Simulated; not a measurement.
# CuN2Br2, PBE +U with spin-orbit coupling: a self-consistent calculation at fixed positions

Program: an electronic-structure code (development build), plane waves with its own PAW datasets. The cell is a known structure type with other elements put in, at an estimated volume. It was generated, and needn't be a real material.

## Input

Lengths are in Å, energies in eV and positions fractional. Keys for the starting density, mixing and convergence are left out.

```yaml
crystal:
  lattice:
    - [1.86120332, 3.22369254, 0.0]
    - [-1.86120332, 3.22369254, 0.0]
    - [0.0, 0.0, 6.40869092]
  atoms:
    - { symbol: Cu, position: [0.0, 0.0, 0.0], spin: 1, spin_axis: [0.0, 0.0, 1.0] }
    - { symbol: "N", position: [0.33333, 0.33334, 0.2759] }
    - { symbol: "N", position: [0.66667, 0.66666, 0.7241] }
    - { symbol: Br, position: [0.33333, 0.33334, 0.622] }
    - { symbol: Br, position: [0.66667, 0.66666, 0.378] }
kpoints:
  mp_grid: { grid: [6, 6, 3], shift: [0.0, 0.0, 0.0] }
magnetization:
  noncollinear: true
  spin_orbit: true
scf:
  occupations: { method: fermi_dirac, width: 0.1132 }
hamiltonian:
  pseudopotentials: { kind: paw_fr }
  xc: pbe
  hubbard:
    projectors: all-electron-ortho-atomic
    sites: [{ species: Cu, l: d, u_eff: 4.06 }]
basis:
  ecutwfc: 420
```

## Result

- Free energy: -12946.7694 eV per cell, -2589.3539 eV per atom (its zero depends on the PAW datasets)
- Energy extrapolated to zero smearing: -12946.7013 eV per cell
- Valence electrons: 43
- k-points at the start of the run: 17
- Spin: spinor wavefunctions, with every site's spin moment under 0.01 μB

Electrons near each atom are the smooth valence density's integral over a sphere (radii in Å: Cu 1.40, N 1.02, Br 1.40). The spheres may overlap, only waves up to 11 Å⁻¹ are summed, and the values aren't ionic charges.

| Atom | Electrons |
|---|---|
| Cu 1 | 17.92 |
| N 2 | 4.48 |
| N 3 | 4.48 |
| Br 4 | 6.23 |
| Br 5 | 6.23 |

Eigenvalues of the Hubbard occupation matrices (spin and orbital together):

- Cu 1 3d: 0.98 0.98 0.98 0.98 1.00 1.00 1.00 1.00 1.00 1.00

Long-wave Fourier components of the smooth valence density, as its integral over the cell times exp(-iG·r), in electrons:

| h k l | d, Å | Re | Im |
|---|---|---|---|
| 0 0 1 | 6.409 | 8.17 | 0.00 |
| 1 1 0 | 3.224 | 8.47 | 0.00 |
| 0 1 0 | 3.224 | 8.47 | 0.00 |
| 1 0 0 | 3.224 | 8.47 | 0.00 |
| 0 0 2 | 3.204 | 8.72 | 0.00 |
| 0 1 1 | 2.880 | 14.3 | 0.00 |
| 0 1 -1 | 2.880 | 19.0 | 0.00 |
| 1 0 1 | 2.880 | 14.3 | 0.00 |
| 1 0 -1 | 2.880 | 19.0 | 0.00 |
| 1 1 1 | 2.880 | 19.0 | 0.00 |
| 1 1 -1 | 2.880 | 14.3 | 0.00 |
| 0 1 2 | 2.273 | 13.8 | 0.00 |
| 0 1 -2 | 2.273 | 15.8 | 0.00 |
| 1 0 2 | 2.273 | 13.8 | 0.00 |

This state isn't known to be the ground state.
